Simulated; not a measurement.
# Cs2Gd2Cd2Se6, r2SCAN: a self-consistent calculation at fixed positions

Program: an electronic-structure code (development build), plane waves with its own PAW datasets. The cell is a known structure type with other elements put in, at an estimated volume. It was generated, and needn't be a real material.

## Input

Lengths are in Å, energies in eV and positions fractional. Keys for the starting density, mixing and convergence are left out.

```yaml
crystal:
  lattice:
    - [4.340427, 0.0, 0.0]
    - [2.170213, -8.075725, 0.0]
    - [0.0, 0.0, -11.413923]
  atoms:
    - { symbol: Cs, position: [0.73992, 0.52016, 0.75] }
    - { symbol: Cs, position: [0.26008, 0.47984, 0.25] }
    - { symbol: Gd, position: [0.0, 0.0, 0.0] }
    - { symbol: Gd, position: [0.0, 0.0, 0.5] }
    - { symbol: Cd, position: [0.45994, 0.08012, 0.75] }
    - { symbol: Cd, position: [0.54006, 0.91988, 0.25] }
    - { symbol: Se, position: [0.38003, 0.23994, 0.94435] }
    - { symbol: Se, position: [0.61997, 0.76006, 0.44435] }
    - { symbol: Se, position: [0.61997, 0.76006, 0.05565] }
    - { symbol: Se, position: [0.38003, 0.23994, 0.55565] }
    - { symbol: Se, position: [0.0541, 0.8918, 0.75] }
    - { symbol: Se, position: [0.9459, 0.1082, 0.25] }
kpoints:
  mp_grid: { grid: [4, 3, 2], shift: [0.0, 0.5, 0.0] }
magnetization:
  spin_polarized: false
scf:
  occupations: { method: fermi_dirac, width: 0.0467 }
  lower_state_search: standard
hamiltonian:
  pseudopotentials: { kind: paw }
  xc: r2scan
basis:
  ecutwfc: 500
```

## Result

- Free energy: -79471.5618 eV per cell, -6622.6301 eV per atom (its zero depends on the PAW datasets)
- Energy extrapolated to zero smearing: -79471.5286 eV per cell
- Valence electrons: 190
- k-points at the start of the run: 14
- Spin: not polarised

Electrons near each atom are the smooth valence density's integral over a sphere (radii in Å: Cs 1.40, Gd 1.40, Cd 1.40, Se 1.40). The spheres may overlap, only waves up to 11 Å⁻¹ are summed, and the values aren't ionic charges.

| Atom | Electrons |
|---|---|
| Cs 1 | 6.68 |
| Cs 2 | 6.68 |
| Gd 3 | 15.69 |
| Gd 4 | 15.69 |
| Cd 5 | 18.84 |
| Cd 6 | 18.84 |
| Se 7 | 15.06 |
| Se 8 | 15.06 |
| Se 9 | 15.06 |
| Se 10 | 15.06 |
| Se 11 | 15.12 |
| Se 12 | 15.12 |

Long-wave Fourier components of the smooth valence density, as its integral over the cell times exp(-iG·r), in electrons:

| h k l | d, Å | Re | Im |
|---|---|---|---|
| 0 1 0 | 8.076 | 77.8 | 0.00 |
| 0 1 1 | 6.593 | 17.4 | 0.00 |
| 0 1 -1 | 6.593 | -17.4 | 0.00 |
| 0 0 2 | 5.707 | -2.61 | 0.00 |
| 0 1 2 | 4.661 | -9.18 | 0.00 |
| 0 1 -2 | 4.661 | -9.18 | 0.00 |
| 1 0 0 | 4.192 | -18.9 | 0.00 |
| 1 1 0 | 4.192 | -18.9 | 0.00 |
| 0 2 0 | 4.038 | 6.02 | 0.00 |
| 1 0 1 | 3.935 | 19.0 | 0.00 |
| 1 0 -1 | 3.935 | -19.0 | 0.00 |
| 1 1 1 | 3.935 | -19.0 | 0.00 |
| 1 1 -1 | 3.935 | 19.0 | 0.00 |
| 0 2 1 | 3.807 | 5.83 | 0.00 |

This state isn't known to be the ground state.
